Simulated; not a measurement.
# Ba2O6Pb2, r2SCAN: a self-consistent calculation at fixed positions

Program: an electronic-structure code (development build), plane waves with its own PAW datasets. The cell is disordered. It was generated, and needn't be a real material.

## Input

Lengths are in Å, energies in eV and positions fractional. Keys for the starting density, mixing and convergence are left out.

```yaml
crystal:
  lattice:
    - [4.499337, -0.183061, -0.642091]
    - [-0.424291, 6.168734, 0.85391]
    - [-1.325796, -0.319182, 5.807377]
  atoms:
    - { symbol: Ba, position: [0.101895, 0.996439, 0.803373] }
    - { symbol: Ba, position: [0.403218, 0.188156, 0.365774] }
    - { symbol: O, position: [0.730584, 0.853635, 0.373496] }
    - { symbol: O, position: [0.815035, 0.461495, 0.236529] }
    - { symbol: O, position: [0.114873, 0.477807, 0.03423] }
    - { symbol: O, position: [0.215344, 0.698442, 0.363057] }
    - { symbol: O, position: [0.728029, 0.037065, 0.133171] }
    - { symbol: O, position: [0.630256, 0.282804, 0.826343] }
    - { symbol: Pb, position: [0.542552, 0.667259, 0.752124] }
    - { symbol: Pb, position: [0.971915, 0.483203, 0.637879] }
kpoints:
  mp_grid: { grid: [4, 3, 3], shift: [0.5, 0.5, 0.5] }
magnetization:
  spin_polarized: false
scf:
  occupations: { method: gaussian, width: 0.017 }
  lower_state_search: "off"
hamiltonian:
  pseudopotentials: { kind: paw }
  xc: r2scan
basis:
  ecutwfc: 500
```

## Result

- Free energy: -39168.1389 eV per cell, -3916.8139 eV per atom (its zero depends on the PAW datasets)
- Energy extrapolated to zero smearing: -39168.1385 eV per cell
- Valence electrons: 84
- k-points at the start of the run: 18
- Spin: not polarised

Electrons near each atom are the smooth valence density's integral over a sphere (radii in Å: Ba 1.40, O 0.95, Pb 1.40). The spheres may overlap, only waves up to 11 Å⁻¹ are summed, and the values aren't ionic charges.

| Atom | Electrons |
|---|---|
| Ba 1 | 7.46 |
| Ba 2 | 7.47 |
| O 3 | 5.43 |
| O 4 | 5.38 |
| O 5 | 5.45 |
| O 6 | 5.41 |
| O 7 | 5.42 |
| O 8 | 5.54 |
| Pb 9 | 12.24 |
| Pb 10 | 12.35 |

Long-wave Fourier components of the smooth valence density, as its integral over the cell times exp(-iG·r), in electrons:

| h k l | d, Å | Re | Im |
|---|---|---|---|
| 0 1 0 | 6.183 | -12.5 | 3.11 |
| 0 0 1 | 5.568 | -4.69 | 6.98 |
| 0 1 1 | 4.255 | 0.23 | -14.1 |
| 1 0 0 | 4.231 | 2.13 | 8.29 |
| 1 0 -1 | 4.130 | -1.46 | 2.46 |
| 0 1 -1 | 4.030 | 5.12 | 2.10 |
| 1 -1 -1 | 3.676 | 0.90 | -1.37 |
| 1 -1 0 | 3.666 | -10.2 | 2.58 |
| 1 1 0 | 3.341 | -6.20 | -0.40 |
| 1 1 -1 | 3.235 | -7.07 | -3.72 |
| 0 2 0 | 3.091 | 7.74 | -2.61 |
| 1 0 1 | 2.916 | 0.21 | -0.65 |
| 1 0 -2 | 2.818 | 1.91 | 2.49 |
| 0 0 2 | 2.784 | -14.6 | 3.31 |

This state isn't known to be the ground state.
